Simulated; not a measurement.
# BRh3La, r2SCAN: a self-consistent calculation at fixed positions

Program: an electronic-structure code (development build), plane waves with its own PAW datasets. The cell is a known structure type with other elements put in, at an estimated volume. It was generated, and needn't be a real material.

## Input

Lengths are in Å, energies in eV and positions fractional. Keys for the starting density, mixing and convergence are left out.

```yaml
crystal:
  lattice:
    - [4.348234, 0.0, 0.0]
    - [0.0, 4.348234, 0.0]
    - [0.0, 0.0, 4.348234]
  atoms:
    - { symbol: B, position: [0.5, 0.5, 0.5] }
    - { symbol: Rh, position: [0.0, 0.5, 0.5] }
    - { symbol: Rh, position: [0.5, 0.0, 0.5] }
    - { symbol: Rh, position: [0.5, 0.5, 0.0] }
    - { symbol: La, position: [0.0, 0.0, 0.0] }
kpoints:
  mp_grid: { grid: [4, 4, 4], shift: [0.0, 0.0, 0.0] }
magnetization:
  spin_polarized: false
scf:
  occupations: { method: fermi_dirac }
  lower_state_search: "off"
hamiltonian:
  pseudopotentials: { kind: paw }
  xc: r2scan
basis:
  ecutwfc: 500
```

## Result

- Free energy: -25670.6228 eV per cell, -5134.1246 eV per atom (its zero depends on the PAW datasets)
- Energy extrapolated to zero smearing: -25670.5767 eV per cell
- Valence electrons: 65
- k-points at the start of the run: 10
- Spin: not polarised

Electrons near each atom are the smooth valence density's integral over a sphere (radii in Å: B 1.15, Rh 1.40, La 1.40). The spheres may overlap, only waves up to 11 Å⁻¹ are summed, and the values aren't ionic charges.

| Atom | Electrons |
|---|---|
| B 1 | 3.07 |
| Rh 2 | 16.33 |
| Rh 3 | 16.33 |
| Rh 4 | 16.33 |
| La 5 | 8.28 |

Long-wave Fourier components of the smooth valence density, as its integral over the cell times exp(-iG·r), in electrons:

| h k l | d, Å | Re | Im |
|---|---|---|---|
| 0 0 1 | 4.348 | -9.03 | 0.00 |
| 0 1 0 | 4.348 | -9.03 | 0.00 |
| 1 0 0 | 4.348 | -9.03 | 0.00 |
| 0 1 1 | 3.075 | -5.45 | 0.00 |
| 0 1 -1 | 3.075 | -5.45 | 0.00 |
| 1 0 1 | 3.075 | -5.45 | 0.00 |
| 1 0 -1 | 3.075 | -5.45 | 0.00 |
| 1 1 0 | 3.075 | -5.45 | 0.00 |
| 1 -1 0 | 3.075 | -5.45 | 0.00 |
| 1 1 1 | 2.510 | 28.8 | 0.00 |
| 1 1 -1 | 2.510 | 28.8 | 0.00 |
| 1 -1 1 | 2.510 | 28.8 | 0.00 |
| 1 -1 -1 | 2.510 | 28.8 | 0.00 |
| 0 0 2 | 2.174 | 25.0 | 0.00 |

This state isn't known to be the ground state.
